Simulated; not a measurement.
# Rb2F2Co, r2SCAN with spin-orbit coupling: a self-consistent calculation at fixed positions

Program: an electronic-structure code (development build), plane waves with its own PAW datasets. The cell is a known structure type with other elements put in, at an estimated volume. It was generated, and needn't be a real material.

## Input

Lengths are in Å, energies in eV and positions fractional. Keys for the starting density, mixing and convergence are left out.

```yaml
crystal:
  lattice:
    - [0.0, 4.182048, 0.0]
    - [4.182048, 0.0, 0.0]
    - [2.091024, 2.091024, -6.598321]
  atoms:
    - { symbol: Rb, position: [0.3451, 0.3451, 0.3098] }
    - { symbol: Rb, position: [0.6549, 0.6549, 0.6902] }
    - { symbol: F, position: [0.1273, 0.1273, 0.7454] }
    - { symbol: F, position: [0.8727, 0.8727, 0.2546] }
    - { symbol: Co, position: [0.0, 0.0, 0.0], spin: 3, spin_axis: [0.43905, 0.73872, -0.5114] }
kpoints:
  mp_grid: { grid: [5, 5, 3], shift: [0.0, 0.0, 0.5] }
magnetization:
  noncollinear: true
  spin_orbit: true
scf:
  occupations: { method: fermi_dirac }
hamiltonian:
  pseudopotentials: { kind: paw_fr }
  xc: r2scan
basis:
  ecutwfc: 500
```

## Result

- Free energy: -13298.8270 eV per cell, -2659.7654 eV per atom (its zero depends on the PAW datasets)
- Energy extrapolated to zero smearing: -13298.8085 eV per cell
- Valence electrons: 49
- k-points at the start of the run: 38
- Spin: spinor wavefunctions
- Total spin moment of the cell: about (0.5, 0.8, -0.6) μB

Electrons near each atom are the smooth valence density's integral over a sphere (radii in Å: Rb 1.40, F 0.96, Co 1.39). The spheres may overlap, only waves up to 11 Å⁻¹ are summed, and the values aren't ionic charges. The spin moments are the program's own, under a smooth weight round each atom that overlaps its neighbours', so an atom can show some of a neighbour's spin and they needn't add up to the total.

| Atom | Electrons | Spin moment (x, y, z), μB |
|---|---|---|
| Rb 1 | 7.45 | -0.01, -0.01, 0.01 |
| Rb 2 | 7.45 | -0.01, -0.01, 0.01 |
| F 3 | 6.83 | 0.08, 0.13, -0.09 |
| F 4 | 6.83 | 0.08, 0.13, -0.09 |
| Co 5 | 17.88 | 0.58, 0.98, -0.68 |

Long-wave Fourier components of the smooth valence density, as its integral over the cell times exp(-iG·r), in electrons:

| h k l | d, Å | Re | Im |
|---|---|---|---|
| 0 0 1 | 6.598 | 10.3 | 0.00 |
| 0 1 0 | 3.987 | 16.4 | 0.00 |
| 0 1 1 | 3.987 | 16.4 | 0.00 |
| 1 0 0 | 3.987 | 16.5 | 0.00 |
| 1 0 1 | 3.987 | 16.5 | 0.00 |
| 0 0 2 | 3.299 | -4.92 | 0.00 |
| 0 1 2 | 3.031 | 12.7 | 0.00 |
| 0 1 -1 | 3.031 | 12.7 | 0.00 |
| 1 0 2 | 3.031 | 12.7 | 0.00 |
| 1 0 -1 | 3.031 | 12.7 | 0.00 |
| 1 1 1 | 2.957 | 31.5 | 0.00 |
| 1 -1 0 | 2.957 | 31.5 | 0.00 |
| 1 1 0 | 2.699 | 8.72 | 0.00 |
| 1 1 2 | 2.699 | 8.72 | 0.00 |

This state isn't known to be the ground state.
